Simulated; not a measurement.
# Ni4Sm2, PBE: a self-consistent calculation at fixed positions

Program: an electronic-structure code (development build), plane waves with its own PAW datasets. The cell is strained, with displaced atoms. It was generated, and needn't be a real material.

## Input

Lengths are in Å, energies in eV and positions fractional. Keys for the starting density, mixing and convergence are left out.

```yaml
crystal:
  lattice:
    - [-0.093073, 3.586999, 3.732316]
    - [3.595072, -0.030764, 3.670007]
    - [3.541969, 3.471587, 0.022339]
  atoms:
    - { symbol: Ni, position: [0.620664, 0.586691, 0.624433] }
    - { symbol: Ni, position: [0.136251, 0.59061, 0.630303] }
    - { symbol: Ni, position: [0.612916, 0.612501, 0.12818] }
    - { symbol: Ni, position: [0.619231, 0.12472, 0.616712] }
    - { symbol: Sm, position: [0.97891, 0.000847, 0.028344] }
    - { symbol: Sm, position: [0.235499, 0.251488, 0.247451] }
kpoints:
  mp_grid: { grid: [4, 4, 5], shift: [0.5, 0.5, 0.0] }
magnetization:
  spin_polarized: false
scf:
  occupations: { method: fermi_dirac }
  lower_state_search: "off"
hamiltonian:
  pseudopotentials: { kind: paw }
  xc: pbe
basis:
  ecutwfc: 420
```

## Result

- Free energy: -39841.3784 eV per cell, -6640.2297 eV per atom (its zero depends on the PAW datasets)
- Energy extrapolated to zero smearing: -39840.6491 eV per cell
- Valence electrons: 104
- k-points at the start of the run: 40
- Spin: not polarised

Electrons near each atom are the smooth valence density's integral over a sphere (radii in Å: Ni 1.38, Sm 1.40). The spheres may overlap, only waves up to 11 Å⁻¹ are summed, and the values aren't ionic charges.

| Atom | Electrons |
|---|---|
| Ni 1 | 17.72 |
| Ni 2 | 17.71 |
| Ni 3 | 17.73 |
| Ni 4 | 17.73 |
| Sm 5 | 13.91 |
| Sm 6 | 13.90 |

Long-wave Fourier components of the smooth valence density, as its integral over the cell times exp(-iG·r), in electrons:

| h k l | d, Å | Re | Im |
|---|---|---|---|
| 1 0 0 | 4.280 | -11.9 | 9.81 |
| 0 1 0 | 4.184 | -15.9 | 4.11 |
| 1 1 1 | 4.133 | -11.2 | -12.2 |
| 0 0 1 | 4.098 | -11.0 | 8.14 |
| 1 1 0 | 3.689 | 3.46 | 0.99 |
| 0 1 1 | 3.613 | 4.42 | -1.30 |
| 1 0 1 | 3.542 | 2.49 | -1.59 |
| 1 0 -1 | 2.594 | 14.4 | 2.17 |
| 2 1 1 | 2.585 | 14.7 | 1.96 |
| 1 -1 0 | 2.582 | 14.8 | 2.17 |
| 1 2 1 | 2.568 | 15.2 | -0.38 |
| 0 1 -1 | 2.526 | 13.5 | 6.42 |
| 1 1 2 | 2.479 | 14.1 | -2.82 |
| 2 1 0 | 2.241 | 16.2 | 27.3 |

This state isn't known to be the ground state.
